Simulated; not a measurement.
# Ag5Se4Rb2, r2SCAN: a self-consistent calculation at fixed positions

Program: an electronic-structure code (development build), plane waves with its own PAW datasets. The cell is a crystal's, with a point defect. It was generated, and needn't be a real material.

## Input

Lengths are in Å, energies in eV and positions fractional. Keys for the starting density, mixing and convergence are left out.

```yaml
crystal:
  lattice:
    - [0.000887, 4.411349, 0.002672]
    - [8.340001, -2.203998, 0.007867]
    - [3.586802, -0.004184, -8.099161]
  atoms:
    - { symbol: Ag, position: [0.056743, 0.113598, 0.603884] }
    - { symbol: Se, position: [0.51727, 0.034839, 0.78533] }
    - { symbol: Se, position: [0.484473, 0.961356, 0.218304] }
    - { symbol: Ag, position: [0.596836, 0.185717, 0.355229] }
    - { symbol: Ag, position: [0.418781, 0.82223, 0.638296] }
    - { symbol: Ag, position: [0.694869, 0.372309, 0.568371] }
    - { symbol: Ag, position: [0.31544, 0.631228, 0.431094] }
    - { symbol: Se, position: [0.221911, 0.398352, 0.301835] }
    - { symbol: Se, position: [0.79095, 0.602807, 0.703059] }
    - { symbol: Rb, position: [0.128134, 0.275533, 0.95098] }
    - { symbol: Rb, position: [0.871791, 0.729142, 0.044131] }
kpoints:
  mp_grid: { grid: [4, 3, 3], shift: [0.0, 0.5, 0.0] }
magnetization:
  spin_polarized: false
scf:
  occupations: { method: fermi_dirac }
  lower_state_search: "off"
hamiltonian:
  pseudopotentials: { kind: paw }
  xc: r2scan
total_charge: -1
basis:
  ecutwfc: 500
```

## Result

- Free energy: -66485.3794 eV per cell, -6044.1254 eV per atom (its zero depends on the PAW datasets)
- Energy extrapolated to zero smearing: -66485.3747 eV per cell
- Valence electrons: 178
- k-points at the start of the run: 19
- Spin: not polarised

Electrons near each atom are the smooth valence density's integral over a sphere (radii in Å: Ag 1.40, Se 1.40, Rb 1.40). The spheres may overlap, only waves up to 11 Å⁻¹ are summed, and the values aren't ionic charges.

| Atom | Electrons |
|---|---|
| Ag 1 | 18.08 |
| Se 2 | 15.12 |
| Se 3 | 15.03 |
| Ag 4 | 18.06 |
| Ag 5 | 18.03 |
| Ag 6 | 18.05 |
| Ag 7 | 18.03 |
| Se 8 | 15.07 |
| Se 9 | 15.03 |
| Rb 10 | 7.49 |
| Rb 11 | 7.49 |

Long-wave Fourier components of the smooth valence density, as its integral over the cell times exp(-iG·r), in electrons:

| h k l | d, Å | Re | Im |
|---|---|---|---|
| 0 0 1 | 8.103 | -57.0 | 10.5 |
| 0 1 0 | 7.630 | 6.87 | -11.1 |
| 0 1 1 | 7.191 | 0.31 | 17.0 |
| 0 1 -1 | 4.689 | 24.7 | 0.76 |
| 0 1 2 | 4.387 | -2.29 | -14.0 |
| 1 0 0 | 4.239 | -35.1 | -3.72 |
| 1 -1 0 | 4.237 | -32.0 | 6.34 |
| 0 2 1 | 4.159 | 17.2 | 13.4 |
| 0 0 2 | 4.052 | -17.9 | -13.2 |
| 1 -1 -1 | 3.942 | -4.24 | -13.2 |
| 1 0 1 | 3.940 | -4.93 | 13.4 |
| 0 2 0 | 3.815 | 0.72 | -12.6 |
| 1 0 -1 | 3.595 | 33.4 | -5.64 |
| 0 2 2 | 3.595 | -12.1 | -5.58 |

This state isn't known to be the ground state.
